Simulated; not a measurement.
# Cl8Ag2Au2, r2SCAN: a self-consistent calculation at fixed positions

Program: an electronic-structure code (development build), plane waves with its own PAW datasets. The cell is strained, with displaced atoms. It was generated, and needn't be a real material.

## Input

Lengths are in Å, energies in eV and positions fractional. Keys for the starting density, mixing and convergence are left out.

```yaml
crystal:
  lattice:
    - [-0.040762, 4.115114, 0.014232]
    - [3.092599, -2.069004, 5.748261]
    - [10.190124, 1.937572, -5.785836]
  atoms:
    - { symbol: Cl, position: [0.312876, 0.151538, 0.145227] }
    - { symbol: Cl, position: [0.836676, 0.372718, 0.356174] }
    - { symbol: Cl, position: [0.688223, 0.878297, 0.847962] }
    - { symbol: Cl, position: [0.152549, 0.638647, 0.640225] }
    - { symbol: Cl, position: [0.219139, 0.329321, 0.917922] }
    - { symbol: Cl, position: [0.320015, 0.17166, 0.583306] }
    - { symbol: Cl, position: [0.745274, 0.666848, 0.106181] }
    - { symbol: Cl, position: [0.694661, 0.829971, 0.402727] }
    - { symbol: Ag, position: [0.717171, 0.237431, 0.74262] }
    - { symbol: Ag, position: [0.243256, 0.750079, 0.253901] }
    - { symbol: Au, position: [0.990062, 0.999464, 0.004886] }
    - { symbol: Au, position: [0.494627, 0.510055, 0.504727] }
kpoints:
  mp_grid: { grid: [5, 3, 2], shift: [0.5, 0.5, 0.0] }
magnetization:
  spin_polarized: false
scf:
  occupations: { method: cold, width: 0.1948 }
  lower_state_search: "off"
hamiltonian:
  pseudopotentials: { kind: paw }
  xc: r2scan
basis:
  ecutwfc: 500
```

## Result

- Free energy: -50208.8557 eV per cell, -4184.0713 eV per atom (its zero depends on the PAW datasets)
- Energy extrapolated to zero smearing: -50208.8557 eV per cell
- Valence electrons: 132
- k-points at the start of the run: 16
- Spin: not polarised

Electrons near each atom are the smooth valence density's integral over a sphere (radii in Å: Cl 1.28, Ag 1.40, Au 1.40). The spheres may overlap, only waves up to 11 Å⁻¹ are summed, and the values aren't ionic charges.

| Atom | Electrons |
|---|---|
| Cl 1 | 6.20 |
| Cl 2 | 6.15 |
| Cl 3 | 6.18 |
| Cl 4 | 6.21 |
| Cl 5 | 6.13 |
| Cl 6 | 6.16 |
| Cl 7 | 6.13 |
| Cl 8 | 6.16 |
| Ag 9 | 17.79 |
| Ag 10 | 17.83 |
| Au 11 | 17.79 |
| Au 12 | 17.79 |

Long-wave Fourier components of the smooth valence density, as its integral over the cell times exp(-iG·r), in electrons:

| h k l | d, Å | Re | Im |
|---|---|---|---|
| 0 0 1 | 11.734 | -1.93 | -1.31 |
| 0 1 0 | 6.522 | 1.01 | 0.62 |
| 0 0 2 | 5.867 | 2.61 | -3.12 |
| 0 1 -1 | 5.764 | 1.71 | -3.23 |
| 0 1 1 | 5.639 | 62.9 | -0.06 |
| 0 1 -2 | 4.419 | 0.52 | -1.98 |
| 0 1 2 | 4.307 | -3.55 | -0.28 |
| 0 0 3 | 3.911 | 2.04 | 0.34 |
| 1 0 0 | 3.883 | -3.62 | 0.53 |
| 1 -1 0 | 3.882 | 6.74 | -0.06 |
| 1 -1 1 | 3.867 | 5.14 | -0.33 |
| 1 0 1 | 3.849 | 5.89 | -3.27 |
| 1 0 -1 | 3.543 | 44.4 | 4.29 |
| 1 -1 -1 | 3.527 | 14.7 | 2.53 |

This state isn't known to be the ground state.
